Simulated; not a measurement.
# Cd2Ge2Li4Fe8, a composed functional: a self-consistent calculation at fixed positions

Program: an electronic-structure code (development build), plane waves with its own PAW datasets. The cell is a known structure type with other elements put in, at an estimated volume. It was generated, and needn't be a real material.

## Input

Lengths are in Å, energies in eV and positions fractional. Keys for the starting density, mixing and convergence are left out.

```yaml
crystal:
  lattice:
    - [7.11122, 0.0, 0.0]
    - [0.0, 6.295452, 0.0]
    - [0.0, 0.0, 5.853379]
  atoms:
    - { symbol: Cd, position: [0.0, 0.85255, 0.37172] }
    - { symbol: Cd, position: [0.5, 0.14745, 0.87172] }
    - { symbol: Ge, position: [0.5, 0.82613, 0.37507] }
    - { symbol: Ge, position: [0.0, 0.17387, 0.87507] }
    - { symbol: Li, position: [0.7546, 0.6689, 0.877] }
    - { symbol: Li, position: [0.7454, 0.3311, 0.377] }
    - { symbol: Li, position: [0.2454, 0.6689, 0.877] }
    - { symbol: Li, position: [0.2546, 0.3311, 0.377] }
    - { symbol: Fe, position: [0.0, 0.86589, 0.77174] }
    - { symbol: Fe, position: [0.5, 0.13411, 0.27174] }
    - { symbol: Fe, position: [0.72929, 0.66872, 0.25376] }
    - { symbol: Fe, position: [0.77071, 0.33128, 0.75376] }
    - { symbol: Fe, position: [0.27071, 0.66872, 0.25376] }
    - { symbol: Fe, position: [0.22929, 0.33128, 0.75376] }
    - { symbol: Fe, position: [0.5, 0.80719, 0.72108] }
    - { symbol: Fe, position: [0.0, 0.19281, 0.22108] }
kpoints:
  mp_grid: { grid: [3, 3, 3], shift: [0.0, 0.0, 0.0] }
magnetization:
  spin_polarized: false
scf:
  occupations: { method: gaussian, width: 0.1345 }
  lower_state_search: "off"
hamiltonian:
  pseudopotentials: { kind: paw }
  xc:
    exchange: { pbe: { weight: 1.0, kappa: 0.524, mu: 0.1314 } }
    correlation: lyp
basis:
  ecutwfc: 420
```

## Result

- Free energy: -61195.6090 eV per cell, -3824.7256 eV per atom (its zero depends on the PAW datasets)
- Energy extrapolated to zero smearing: -61195.3543 eV per cell
- Valence electrons: 208
- k-points at the start of the run: 8
- Spin: not polarised

Electrons near each atom are the smooth valence density's integral over a sphere (radii in Å: Cd 1.40, Ge 1.40, Li 1.40, Fe 1.40). The spheres may overlap, only waves up to 11 Å⁻¹ are summed, and the values aren't ionic charges.

| Atom | Electrons |
|---|---|
| Cd 1 | 19.16 |
| Cd 2 | 19.16 |
| Ge 3 | 14.51 |
| Ge 4 | 14.51 |
| Li 5 | 3.35 |
| Li 6 | 3.35 |
| Li 7 | 3.35 |
| Li 8 | 3.35 |
| Fe 9 | 15.84 |
| Fe 10 | 15.84 |
| Fe 11 | 15.81 |
| Fe 12 | 15.81 |
| Fe 13 | 15.81 |
| Fe 14 | 15.81 |
| Fe 15 | 15.86 |
| Fe 16 | 15.86 |

Long-wave Fourier components of the smooth valence density, as its integral over the cell times exp(-iG·r), in electrons:

| h k l | d, Å | Re | Im |
|---|---|---|---|
| 0 1 0 | 6.295 | 29.5 | 0.00 |
| 1 1 0 | 4.714 | 0.00 | -5.56 |
| 1 -1 0 | 4.714 | 0.00 | 5.56 |
| 1 0 1 | 4.519 | 2.71 | 0.20 |
| 1 0 -1 | 4.519 | 2.71 | -0.20 |
| 0 1 1 | 4.287 | 29.8 | -29.7 |
| 0 1 -1 | 4.287 | -29.8 | -29.7 |
| 1 1 1 | 3.671 | -1.76 | -1.42 |
| 1 1 -1 | 3.671 | -1.76 | 1.42 |
| 1 -1 1 | 3.671 | -1.76 | -1.42 |
| 1 -1 -1 | 3.671 | -1.76 | 1.42 |
| 2 0 0 | 3.556 | 44.4 | 0.00 |
| 0 2 0 | 3.148 | -68.1 | 0.00 |
| 2 1 0 | 3.096 | 74.8 | 0.00 |

This state isn't known to be the ground state.
